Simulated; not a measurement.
# Sr2Cu3Cl2Sb4, a composed functional: a self-consistent calculation at fixed positions

Program: an electronic-structure code (development build), plane waves with its own PAW datasets. The cell is a known structure type with other elements put in, at an estimated volume. It was generated, and needn't be a real material.

## Input

Lengths are in Å, energies in eV and positions fractional. Keys for the starting density, mixing and convergence are left out.

```yaml
crystal:
  lattice:
    - [0.0, 6.160788, 0.0]
    - [6.160788, 0.0, 0.0]
    - [3.080394, 3.080394, -7.100923]
  atoms:
    - { symbol: Sr, position: [0.362, 0.362, 0.276] }
    - { symbol: Sr, position: [0.638, 0.638, 0.724] }
    - { symbol: Cu, position: [0.5, 0.0, 0.0] }
    - { symbol: Cu, position: [0.0, 0.5, 0.0] }
    - { symbol: Cu, position: [0.0, 0.0, 0.0] }
    - { symbol: Cl, position: [0.75, 0.25, 0.5] }
    - { symbol: Cl, position: [0.25, 0.75, 0.5] }
    - { symbol: Sb, position: [0.25, 0.25, 0.0] }
    - { symbol: Sb, position: [0.25, 0.75, 0.0] }
    - { symbol: Sb, position: [0.75, 0.75, 0.0] }
    - { symbol: Sb, position: [0.75, 0.25, 0.0] }
kpoints:
  mp_grid: { grid: [3, 3, 3], shift: [0.0, 0.0, 0.0] }
magnetization:
  spin_polarized: false
scf:
  occupations: { method: methfessel_paxton, width: 0.1459 }
  lower_state_search: "off"
hamiltonian:
  pseudopotentials: { kind: paw }
  xc: { exchange: r2scan, correlation: pbe }
basis:
  ecutwfc: 500
```

## Result

- Free energy: -55156.6175 eV per cell, -5014.2380 eV per atom (its zero depends on the PAW datasets)
- Energy extrapolated to zero smearing: -55156.6139 eV per cell
- Valence electrons: 151
- k-points at the start of the run: 6
- Spin: not polarised

Electrons near each atom are the smooth valence density's integral over a sphere (radii in Å: Sr 1.40, Cu 1.40, Cl 1.28, Sb 1.40). The spheres may overlap, only waves up to 11 Å⁻¹ are summed, and the values aren't ionic charges.

| Atom | Electrons |
|---|---|
| Sr 1 | 8.21 |
| Sr 2 | 8.21 |
| Cu 3 | 19.87 |
| Cu 4 | 19.87 |
| Cu 5 | 19.93 |
| Cl 6 | 6.21 |
| Cl 7 | 6.21 |
| Sb 8 | 13.96 |
| Sb 9 | 13.96 |
| Sb 10 | 13.96 |
| Sb 11 | 13.96 |

Long-wave Fourier components of the smooth valence density, as its integral over the cell times exp(-iG·r), in electrons:

| h k l | d, Å | Re | Im |
|---|---|---|---|
| 0 0 1 | 7.101 | 92.2 | 0.00 |
| 0 1 0 | 5.652 | 7.55 | 0.00 |
| 0 1 1 | 5.652 | 7.55 | 0.00 |
| 1 0 0 | 5.652 | 7.55 | 0.00 |
| 1 0 1 | 5.652 | 7.55 | 0.00 |
| 1 1 1 | 4.356 | -14.0 | 0.00 |
| 1 -1 0 | 4.356 | -14.0 | 0.00 |
| 0 1 2 | 3.754 | 25.7 | 0.00 |
| 0 1 -1 | 3.754 | 25.7 | 0.00 |
| 1 0 2 | 3.754 | 25.7 | 0.00 |
| 1 0 -1 | 3.754 | 25.7 | 0.00 |
| 1 1 0 | 3.713 | -8.29 | 0.00 |
| 1 1 2 | 3.713 | -8.29 | 0.00 |
| 1 -1 1 | 3.713 | -8.29 | 0.00 |

This state isn't known to be the ground state.
